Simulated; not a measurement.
# S4Sb4I4, PBE with spin-orbit coupling: a self-consistent calculation at fixed positions

Program: an electronic-structure code (development build), plane waves with its own PAW datasets. The cell is strained, with displaced atoms. It was generated, and needn't be a real material.

## Input

Lengths are in Å, energies in eV and positions fractional. Keys for the starting density, mixing and convergence are left out.

```yaml
crystal:
  lattice:
    - [8.509105, -0.033691, 0.060693]
    - [-0.040057, 10.251908, 0.022092]
    - [0.029207, 0.008942, 4.091394]
  atoms:
    - { symbol: S, position: [0.843585, 0.049976, 0.289094] }
    - { symbol: S, position: [0.15535, 0.951808, 0.758778] }
    - { symbol: S, position: [0.360743, 0.435868, 0.249383] }
    - { symbol: S, position: [0.662987, 0.559319, 0.755454] }
    - { symbol: Sb, position: [0.119928, 0.12953, 0.245147] }
    - { symbol: Sb, position: [0.888387, 0.877378, 0.743137] }
    - { symbol: Sb, position: [0.623169, 0.372443, 0.251019] }
    - { symbol: Sb, position: [0.383326, 0.622743, 0.738275] }
    - { symbol: I, position: [0.507399, 0.824583, 0.258572] }
    - { symbol: I, position: [0.485848, 0.170319, 0.772206] }
    - { symbol: I, position: [0.007664, 0.676703, 0.222118] }
    - { symbol: I, position: [0.983381, 0.335504, 0.751895] }
kpoints:
  mp_grid: { grid: [2, 2, 5], shift: [0.5, 0.0, 0.0] }
magnetization:
  noncollinear: true
  spin_orbit: true
scf:
  occupations: { method: gaussian, width: 0.076 }
hamiltonian:
  pseudopotentials: { kind: paw_fr }
  xc: pbe
total_charge: 2
basis:
  ecutwfc: 420
```

## Result

- Free energy: -59636.2004 eV per cell, -4969.6834 eV per atom (its zero depends on the PAW datasets)
- Energy extrapolated to zero smearing: -59636.1792 eV per cell
- Valence electrons: 150
- k-points at the start of the run: 10
- Spin: spinor wavefunctions, with every site's spin moment under 0.01 μB

Electrons near each atom are the smooth valence density's integral over a sphere (radii in Å: S 1.32, Sb 1.40, I 1.40). The spheres may overlap, only waves up to 11 Å⁻¹ are summed, and the values aren't ionic charges.

| Atom | Electrons |
|---|---|
| S 1 | 5.19 |
| S 2 | 5.22 |
| S 3 | 5.25 |
| S 4 | 5.14 |
| Sb 5 | 12.79 |
| Sb 6 | 12.89 |
| Sb 7 | 12.88 |
| Sb 8 | 12.80 |
| I 9 | 14.94 |
| I 10 | 14.93 |
| I 11 | 14.94 |
| I 12 | 14.93 |

Long-wave Fourier components of the smooth valence density, as its integral over the cell times exp(-iG·r), in electrons:

| h k l | d, Å | Re | Im |
|---|---|---|---|
| 0 1 0 | 10.252 | -0.23 | -0.12 |
| 1 0 0 | 8.508 | 0.20 | 0.59 |
| 1 -1 0 | 6.573 | 9.65 | -2.02 |
| 1 1 0 | 6.522 | 9.49 | -0.82 |
| 0 2 0 | 5.126 | -17.3 | 0.81 |
| 1 -2 0 | 4.406 | 25.4 | -1.19 |
| 1 2 0 | 4.375 | -23.8 | 2.25 |
| 2 0 0 | 4.254 | 48.8 | 2.66 |
| 0 0 1 | 4.091 | 1.83 | 0.14 |
| 2 -1 0 | 3.940 | 19.0 | -2.44 |
| 2 1 0 | 3.918 | -18.9 | 1.42 |
| 0 1 1 | 3.805 | 7.11 | -1.32 |
| 0 1 -1 | 3.794 | -8.62 | -0.53 |
| 1 0 1 | 3.708 | 1.49 | -0.20 |

This state isn't known to be the ground state.
